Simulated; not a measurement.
# Cu4S2O10, PBE: a self-consistent calculation at fixed positions

Program: an electronic-structure code (development build), plane waves with its own PAW datasets. The cell is strained, with displaced atoms. It was generated, and needn't be a real material.

## Input

Lengths are in Å, energies in eV and positions fractional. Keys for the starting density, mixing and convergence are left out.

```yaml
crystal:
  lattice:
    - [4.670345, 3.209408, 0.007477]
    - [4.654736, -3.186263, -0.01926]
    - [-0.595399, -3.226623, -6.485404]
  atoms:
    - { symbol: Cu, position: [0.509553, 0.001817, 0.011718] }
    - { symbol: Cu, position: [0.027998, 0.515052, 0.01345] }
    - { symbol: Cu, position: [0.865839, 0.071555, 0.784368] }
    - { symbol: Cu, position: [0.152854, 0.90079, 0.246774] }
    - { symbol: S, position: [0.287264, 0.619457, 0.677878] }
    - { symbol: S, position: [0.701063, 0.396334, 0.306772] }
    - { symbol: O, position: [0.498268, 0.6796, 0.786396] }
    - { symbol: O, position: [0.512989, 0.27223, 0.227119] }
    - { symbol: O, position: [0.829039, 0.289049, 0.53761] }
    - { symbol: O, position: [0.157098, 0.692469, 0.48016] }
    - { symbol: O, position: [0.14453, 0.151173, 0.006851] }
    - { symbol: O, position: [0.863419, 0.858775, 0.012644] }
    - { symbol: O, position: [0.417252, 0.285721, 0.72995] }
    - { symbol: O, position: [0.927942, 0.334368, 0.217928] }
    - { symbol: O, position: [0.575176, 0.697547, 0.244389] }
    - { symbol: O, position: [0.01615, 0.687805, 0.76374] }
kpoints:
  mp_grid: { grid: [4, 4, 3], shift: [0.0, 0.5, 0.0] }
magnetization:
  spin_polarized: false
scf:
  occupations: { method: fermi_dirac }
  lower_state_search: "off"
hamiltonian:
  pseudopotentials: { kind: paw }
  xc: pbe
basis:
  ecutwfc: 420
```

## Result

- Free energy: -33965.3394 eV per cell, -2122.8337 eV per atom (its zero depends on the PAW datasets)
- Energy extrapolated to zero smearing: -33965.2310 eV per cell
- Valence electrons: 148
- k-points at the start of the run: 24
- Spin: not polarised

Electrons near each atom are the smooth valence density's integral over a sphere (radii in Å: Cu 1.40, S 1.32, O 0.95). The spheres may overlap, only waves up to 11 Å⁻¹ are summed, and the values aren't ionic charges.

| Atom | Electrons |
|---|---|
| Cu 1 | 18.94 |
| Cu 2 | 19.34 |
| Cu 3 | 18.99 |
| Cu 4 | 18.80 |
| S 5 | 9.93 |
| S 6 | 9.43 |
| O 7 | 5.99 |
| O 8 | 5.86 |
| O 9 | 5.93 |
| O 10 | 6.26 |
| O 11 | 5.63 |
| O 12 | 5.72 |
| O 13 | 5.69 |
| O 14 | 5.83 |
| O 15 | 5.92 |
| O 16 | 5.67 |

Long-wave Fourier components of the smooth valence density, as its integral over the cell times exp(-iG·r), in electrons:

| h k l | d, Å | Re | Im |
|---|---|---|---|
| 0 0 1 | 6.473 | 39.0 | -3.44 |
| 1 0 -1 | 4.989 | 16.7 | -0.67 |
| 0 1 0 | 4.947 | 15.4 | 3.38 |
| 0 1 1 | 4.799 | 19.6 | 1.08 |
| 1 0 0 | 4.792 | 20.8 | -1.18 |
| 1 1 0 | 4.644 | 8.55 | 7.30 |
| 1 1 -1 | 3.943 | -15.0 | 2.54 |
| 1 1 1 | 3.623 | -58.7 | 5.56 |
| 1 0 -2 | 3.439 | 7.63 | -3.89 |
| 0 1 -1 | 3.409 | 6.61 | -0.34 |
| 0 1 2 | 3.266 | -13.2 | 3.89 |
| 1 0 1 | 3.250 | -9.10 | 2.85 |
| 0 0 2 | 3.236 | -11.3 | -3.31 |
| 1 -1 -1 | 3.198 | 18.2 | -2.67 |

This state isn't known to be the ground state.
